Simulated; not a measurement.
# Li4Co2Sn2S8, PBE: a self-consistent calculation at fixed positions

Program: an electronic-structure code (development build), plane waves with its own PAW datasets. The cell is strained, with displaced atoms. It was generated, and needn't be a real material.

## Input

Lengths are in Å, energies in eV and positions fractional. Keys for the starting density, mixing and convergence are left out.

```yaml
crystal:
  lattice:
    - [6.436961, -0.019771, -0.046432]
    - [-0.02094, 6.775285, -0.013184]
    - [-0.056439, -0.015587, 8.024579]
  atoms:
    - { symbol: Li, position: [0.284678, 0.171811, 0.445611] }
    - { symbol: Li, position: [0.793059, 0.844849, 0.959097] }
    - { symbol: Li, position: [0.319401, 0.65348, 0.195086] }
    - { symbol: Li, position: [0.798015, 0.332408, 0.710924] }
    - { symbol: Co, position: [0.810874, 0.326431, 0.215376], spin: 3.0 }
    - { symbol: Co, position: [0.296631, 0.661977, 0.690723], spin: 3.0 }
    - { symbol: Sn, position: [0.291118, 0.174286, 0.954055] }
    - { symbol: Sn, position: [0.795022, 0.837788, 0.449016] }
    - { symbol: S, position: [0.432756, 0.315728, 0.199677] }
    - { symbol: S, position: [0.928826, 0.680999, 0.696768] }
    - { symbol: S, position: [0.930689, 0.174835, 0.963512] }
    - { symbol: S, position: [0.43329, 0.822666, 0.455295] }
    - { symbol: S, position: [0.410323, 0.823653, 0.939114] }
    - { symbol: S, position: [0.906558, 0.151505, 0.435567] }
    - { symbol: S, position: [0.434911, 0.349042, 0.702488] }
    - { symbol: S, position: [0.928943, 0.657214, 0.204574] }
kpoints:
  mp_grid: { grid: [3, 3, 3], shift: [0.0, 0.0, 0.0] }
magnetization:
  spin_polarized: true
scf:
  occupations: { method: fermi_dirac }
hamiltonian:
  pseudopotentials: { kind: paw }
  xc: pbe
total_charge: -1
basis:
  ecutwfc: 420
```

## Result

- Free energy: -30341.4073 eV per cell, -1896.3380 eV per atom (its zero depends on the PAW datasets)
- Energy extrapolated to zero smearing: -30341.3215 eV per cell
- Valence electrons: 123
- k-points at the start of the run: 14
- Spin: collinear
- Total spin moment of the cell: about 5.0 μB

Electrons near each atom are the smooth valence density's integral over a sphere (radii in Å: Li 1.40, Co 1.39, Sn 1.40, S 1.32). The spheres may overlap, only waves up to 11 Å⁻¹ are summed, and the values aren't ionic charges. The spin moments are the program's own, from other spheres that don't overlap.

| Atom | Electrons | Spin moment, μB |
|---|---|---|
| Li 1 | 2.77 | 0.00 |
| Li 2 | 2.79 | 0.00 |
| Li 3 | 2.83 | 0.01 |
| Li 4 | 2.81 | 0.01 |
| Co 5 | 16.47 | 1.96 |
| Co 6 | 16.43 | 2.07 |
| Sn 7 | 12.40 | -0.01 |
| Sn 8 | 12.55 | 0.00 |
| S 9 | 5.43 | 0.04 |
| S 10 | 5.40 | 0.05 |
| S 11 | 5.46 | 0.04 |
| S 12 | 5.45 | 0.05 |
| S 13 | 5.37 | 0.06 |
| S 14 | 5.58 | 0.04 |
| S 15 | 5.38 | 0.05 |
| S 16 | 5.37 | 0.04 |

Long-wave Fourier components of the smooth valence density, as its integral over the cell times exp(-iG·r), in electrons:

| h k l | d, Å | Re | Im |
|---|---|---|---|
| 0 0 1 | 8.024 | -1.97 | -1.69 |
| 0 1 0 | 6.775 | -3.89 | -0.70 |
| 1 0 0 | 6.436 | 1.18 | 0.02 |
| 0 1 -1 | 5.187 | 18.7 | -20.8 |
| 0 1 1 | 5.167 | -17.7 | -23.7 |
| 1 0 -1 | 5.056 | -30.3 | 0.24 |
| 1 0 1 | 4.986 | 27.1 | -20.2 |
| 1 -1 0 | 4.681 | -6.01 | 5.90 |
| 1 1 0 | 4.652 | 7.90 | -1.27 |
| 1 -1 -1 | 4.057 | 5.46 | -14.3 |
| 1 1 -1 | 4.048 | 4.70 | -14.6 |
| 1 -1 1 | 4.030 | -8.35 | -7.00 |
| 0 0 2 | 4.012 | -7.48 | -3.92 |
| 1 1 1 | 4.002 | -14.6 | -7.63 |

This state isn't known to be the ground state.
